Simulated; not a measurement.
# PdK2Cl6, a composed functional: a self-consistent calculation at fixed positions

Program: an electronic-structure code (development build), plane waves with its own PAW datasets. The cell is strained, with displaced atoms. It was generated, and needn't be a real material.

## Input

Lengths are in Å, energies in eV and positions fractional. Keys for the starting density, mixing and convergence are left out.

```yaml
crystal:
  lattice:
    - [0.089113, 4.927165, 4.856908]
    - [4.945947, -0.003478, 4.949499]
    - [4.853738, 4.927547, 0.088731]
  atoms:
    - { symbol: Pd, position: [0.994077, 0.045211, 0.971394] }
    - { symbol: K, position: [0.24336, 0.241709, 0.264939] }
    - { symbol: K, position: [0.719003, 0.76396, 0.756363] }
    - { symbol: Cl, position: [0.810761, 0.194065, 0.207283] }
    - { symbol: Cl, position: [0.250737, 0.739974, 0.191071] }
    - { symbol: Cl, position: [0.250533, 0.755448, 0.774687] }
    - { symbol: Cl, position: [0.736773, 0.221265, 0.789877] }
    - { symbol: Cl, position: [0.292071, 0.225941, 0.744934] }
    - { symbol: Cl, position: [0.74571, 0.786759, 0.282634] }
kpoints:
  mp_grid: { grid: [3, 3, 3], shift: [0.5, 0.5, 0.5] }
magnetization:
  spin_polarized: false
scf:
  occupations: { method: fermi_dirac }
  lower_state_search: "off"
hamiltonian:
  pseudopotentials: { kind: paw }
  xc:
    exchange: { pbe: { weight: 1.0, kappa: 0.869, mu: 0.1021 } }
    correlation: lyp
basis:
  ecutwfc: 420
```

## Result

- Free energy: -16226.8027 eV per cell, -1802.9781 eV per atom (its zero depends on the PAW datasets)
- Energy extrapolated to zero smearing: -16226.7814 eV per cell
- Valence electrons: 78
- k-points at the start of the run: 14
- Spin: not polarised

Electrons near each atom are the smooth valence density's integral over a sphere (radii in Å: Pd 1.40, K 1.40, Cl 1.28). The spheres may overlap, only waves up to 11 Å⁻¹ are summed, and the values aren't ionic charges.

| Atom | Electrons |
|---|---|
| Pd 1 | 18.07 |
| K 2 | 7.79 |
| K 3 | 7.81 |
| Cl 4 | 6.80 |
| Cl 5 | 6.17 |
| Cl 6 | 6.19 |
| Cl 7 | 6.26 |
| Cl 8 | 6.16 |
| Cl 9 | 6.12 |

Long-wave Fourier components of the smooth valence density, as the integral over the cell of the density times exp(-iG·r), in electrons:

| h k l | d, Å | Re | Im |
|---|---|---|---|
| 0 1 0 | 5.709 | 21.0 | -3.88 |
| 1 1 1 | 5.703 | 22.7 | -0.87 |
| 0 0 1 | 5.565 | 19.4 | 3.27 |
| 1 0 0 | 5.564 | 14.3 | 0.12 |
| 1 0 1 | 4.929 | 11.8 | -2.20 |
| 1 1 0 | 4.856 | 11.4 | -1.96 |
| 0 1 1 | 4.853 | 11.8 | -1.93 |
| 1 2 1 | 3.499 | 15.9 | -0.65 |
| 0 1 -1 | 3.461 | 14.7 | -5.21 |
| 1 -1 0 | 3.459 | 15.1 | 8.30 |
| 2 1 1 | 3.458 | 16.1 | 0.82 |
| 1 1 2 | 3.457 | 16.7 | -4.12 |
| 1 0 -1 | 3.370 | 15.6 | 2.23 |
| 1 -1 1 | 2.975 | 8.59 | 4.87 |

This state isn't known to be the ground state.
